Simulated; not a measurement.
# B4U2, PBE +U: a self-consistent calculation at fixed positions

Program: an electronic-structure code (development build), plane waves with its own PAW datasets. The cell matches entry 1510847 of the Crystallography Open Database, at 1.038 times its volume per atom.

## Input

Lengths are in Å, energies in eV and positions fractional. Keys for the starting density, mixing and convergence are left out.

```yaml
crystal:
  lattice:
    - [1.58462236, 2.74464694, 0.0]
    - [4.75386709, -2.74464694, 0.0]
    - [0.0, 0.0, 4.03901509]
  atoms:
    - { symbol: B, position: [0.0, 0.3333, 0.5], spin: 0.0 }
    - { symbol: B, position: [0.5, 0.8333, 0.5], spin: 0.0 }
    - { symbol: B, position: [0.49995, 0.16665, 0.5], spin: 0.0 }
    - { symbol: B, position: [0.99995, 0.66665, 0.5], spin: 0.0 }
    - { symbol: U, position: [0.0, 0.0, 0.0], spin: 2.0 }
    - { symbol: U, position: [0.5, 0.5, 0.0], spin: 2.0 }
kpoints:
  mp_grid: { grid: [6, 4, 5], shift: [0.5, 0.0, 0.5] }
magnetization:
  spin_polarized: true
scf:
  occupations: { method: fermi_dirac, width: 0.0119 }
hamiltonian:
  pseudopotentials: { kind: paw }
  xc: pbe
  hubbard:
    projectors: all-electron-ortho-atomic
    sites: [{ species: U, l: f, u: 3.85, j: 0.75 }]
basis:
  ecutwfc: 420
```

## Result

- Free energy: -28803.4156 eV per cell, -4800.5693 eV per atom (its zero depends on the PAW datasets)
- Energy extrapolated to zero smearing: -28803.4151 eV per cell
- Valence electrons: 40
- k-points at the start of the run: 60 (the crystal's symmetry wasn't imposed)
- Spin: collinear
- Total spin moment of the cell: about 4.1 μB

Electrons near each atom are the smooth valence density's integral over a sphere (radii in Å: B 1.15, U 1.40). The spheres may overlap, only waves up to 11 Å⁻¹ are summed, and the values aren't ionic charges. The spin moments are the program's own, from other spheres that don't overlap.

| Atom | Electrons | Spin moment, μB |
|---|---|---|
| B 1 | 3.20 | -0.01 |
| B 2 | 3.18 | -0.02 |
| B 3 | 3.18 | -0.02 |
| B 4 | 3.20 | -0.01 |
| U 5 | 11.17 | 1.80 |
| U 6 | 11.18 | 1.78 |

Long-wave Fourier components of the smooth valence density, as the integral over the cell of the density times exp(-iG·r), in electrons:

| h k l | d, Å | Re | Im |
|---|---|---|---|
| 0 0 1 | 4.039 | 8.32 | 0.00 |
| 1 0 0 | 3.169 | -0.04 | 0.00 |
| 1 -1 0 | 2.745 | 6.63 | 0.00 |
| 0 2 0 | 2.745 | 6.64 | 0.00 |
| 1 1 0 | 2.745 | 6.63 | 0.00 |
| 1 0 1 | 2.493 | -0.03 | 0.00 |
| 1 0 -1 | 2.493 | -0.07 | 0.00 |
| 1 -1 1 | 2.270 | 7.47 | 0.00 |
| 1 -1 -1 | 2.270 | 7.45 | 0.00 |
| 0 2 1 | 2.270 | 7.48 | 0.00 |
| 0 2 -1 | 2.270 | 7.47 | 0.00 |
| 1 1 1 | 2.270 | 7.47 | 0.00 |
| 1 1 -1 | 2.270 | 7.44 | 0.00 |
| 1 -2 0 | 2.075 | 0.03 | 0.00 |

This state isn't known to be the ground state. An open f shell has many self-consistent states, and a run often ends in a higher one.
